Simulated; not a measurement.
# YRh, PBE: a self-consistent calculation at fixed positions

Program: an electronic-structure code (development build), plane waves with its own PAW datasets. The cell is a known structure type with other elements put in, at an estimated volume. It was generated, and needn't be a real material.

## Input

Lengths are in Å, energies in eV and positions fractional. Keys for the starting density, mixing and convergence are left out.

```yaml
crystal:
  lattice:
    - [3.599276, 0.0, 0.0]
    - [0.0, 3.599276, 0.0]
    - [0.0, 0.0, 3.599276]
  atoms:
    - { symbol: "Y", position: [0.5, 0.5, 0.5] }
    - { symbol: Rh, position: [0.0, 0.0, 0.0] }
kpoints:
  mp_grid: { grid: [5, 5, 5], shift: [0.0, 0.0, 0.0] }
magnetization:
  spin_polarized: false
scf:
  occupations: { method: fermi_dirac }
  lower_state_search: "off"
hamiltonian:
  pseudopotentials: { kind: paw }
  xc: pbe
basis:
  ecutwfc: 420
```

## Result

- Free energy: -10253.0863 eV per cell, -5126.5432 eV per atom (its zero depends on the PAW datasets)
- Energy extrapolated to zero smearing: -10253.0828 eV per cell
- Valence electrons: 28
- k-points at the start of the run: 10
- Spin: not polarised

Electrons near each atom are the smooth valence density's integral over a sphere (radii in Å: Y 1.40, Rh 1.40). The spheres may overlap, only waves up to 11 Å⁻¹ are summed, and the values aren't ionic charges.

| Atom | Electrons |
|---|---|
| Y 1 | 8.81 |
| Rh 2 | 16.05 |

Long-wave Fourier components of the smooth valence density, as its integral over the cell times exp(-iG·r), in electrons:

| h k l | d, Å | Re | Im |
|---|---|---|---|
| 0 0 1 | 3.599 | 5.99 | 0.00 |
| 0 1 0 | 3.599 | 5.99 | 0.00 |
| 1 0 0 | 3.599 | 5.99 | 0.00 |
| 0 1 1 | 2.545 | 13.3 | 0.00 |
| 0 1 -1 | 2.545 | 13.3 | 0.00 |
| 1 0 1 | 2.545 | 13.3 | 0.00 |
| 1 0 -1 | 2.545 | 13.3 | 0.00 |
| 1 1 0 | 2.545 | 13.3 | 0.00 |
| 1 -1 0 | 2.545 | 13.3 | 0.00 |
| 1 1 1 | 2.078 | 3.90 | 0.00 |
| 1 1 -1 | 2.078 | 3.90 | 0.00 |
| 1 -1 1 | 2.078 | 3.90 | 0.00 |
| 1 -1 -1 | 2.078 | 3.90 | 0.00 |
| 0 0 2 | 1.800 | 7.80 | 0.00 |

This state isn't known to be the ground state.
